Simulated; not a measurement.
# Ag8In2Yb2, PBE +U: a self-consistent calculation at fixed positions

Program: an electronic-structure code (development build), plane waves with its own PAW datasets. The cell is a known structure type with other elements put in, at an estimated volume. It was generated, and needn't be a real material.

## Input

Lengths are in Å, energies in eV and positions fractional. Keys for the starting density, mixing and convergence are left out.

```yaml
crystal:
  lattice:
    - [3.87153076, 3.87153076, 7.74306151]
    - [-3.87153076, 3.87153076, 0.0]
    - [3.87153076, 3.87153076, 0.0]
  atoms:
    - { symbol: Ag, position: [0.1254, 0.5, 0.6254] }
    - { symbol: Ag, position: [0.6254, 0.0, 0.6254] }
    - { symbol: Ag, position: [0.3746, 0.7492, 0.6254] }
    - { symbol: Ag, position: [0.8746, 0.2492, 0.6254] }
    - { symbol: Ag, position: [0.1254, 0.5, 0.1238] }
    - { symbol: Ag, position: [0.6254, 0.0, 0.1238] }
    - { symbol: Ag, position: [0.3746, 0.2508, 0.6254] }
    - { symbol: Ag, position: [0.8746, 0.7508, 0.6254] }
    - { symbol: In, position: [0.0, 0.0, 0.0] }
    - { symbol: In, position: [0.5, 0.5, 0.0] }
    - { symbol: Yb, position: [0.25, 0.0, 0.25] }
    - { symbol: Yb, position: [0.75, 0.5, 0.25] }
kpoints:
  mp_grid: { grid: [3, 4, 4], shift: [0.0, 0.0, 0.5] }
magnetization:
  spin_polarized: true
scf:
  occupations: { method: cold, width: 0.1476 }
hamiltonian:
  pseudopotentials: { kind: paw }
  xc: pbe
  hubbard:
    projectors: all-electron-ortho-atomic
    sites: [{ species: Yb, l: f, u_eff: 6.49 }]
basis:
  ecutwfc: 420
```

## Result

- Free energy: -99511.6117 eV per cell, -8292.6343 eV per atom (its zero depends on the PAW datasets)
- Energy extrapolated to zero smearing: -99511.6124 eV per cell
- Valence electrons: 226
- k-points at the start of the run: 18
- Spin: collinear, with every site's spin moment under 0.01 μB

Electrons near each atom are the smooth valence density's integral over a sphere (radii in Å: Ag 1.40, In 1.40, Yb 1.40). The spheres may overlap, only waves up to 11 Å⁻¹ are summed, and the values aren't ionic charges.

| Atom | Electrons |
|---|---|
| Ag 1 | 18.22 |
| Ag 2 | 18.22 |
| Ag 3 | 18.22 |
| Ag 4 | 18.22 |
| Ag 5 | 18.22 |
| Ag 6 | 18.22 |
| Ag 7 | 18.22 |
| Ag 8 | 18.22 |
| In 9 | 11.40 |
| In 10 | 11.40 |
| Yb 11 | 22.14 |
| Yb 12 | 22.14 |

Long-wave Fourier components of the smooth valence density, as its integral over the cell times exp(-iG·r), in electrons:

| h k l | d, Å | Re | Im |
|---|---|---|---|
| 0 0 1 | 4.471 | -24.1 | 4.98 |
| 2 0 1 | 4.471 | -24.1 | -4.98 |
| 1 1 0 | 4.471 | -24.1 | 4.97 |
| 1 -1 0 | 4.471 | -24.1 | 4.97 |
| 1 -1 1 | 3.872 | -19.8 | 0.00 |
| 1 1 1 | 3.872 | -19.8 | 0.00 |
| 2 0 0 | 3.872 | -19.8 | 0.00 |
| 2 0 2 | 2.738 | 45.1 | 0.00 |
| 0 2 0 | 2.738 | 45.0 | 0.00 |
| 1 1 -1 | 2.738 | 45.0 | 0.00 |
| 1 -1 -1 | 2.738 | 45.0 | 0.00 |
| 3 1 1 | 2.738 | 45.0 | 0.00 |
| 3 -1 1 | 2.738 | 45.0 | 0.00 |
| 1 -1 2 | 2.335 | 40.1 | 56.2 |

This state isn't known to be the ground state.
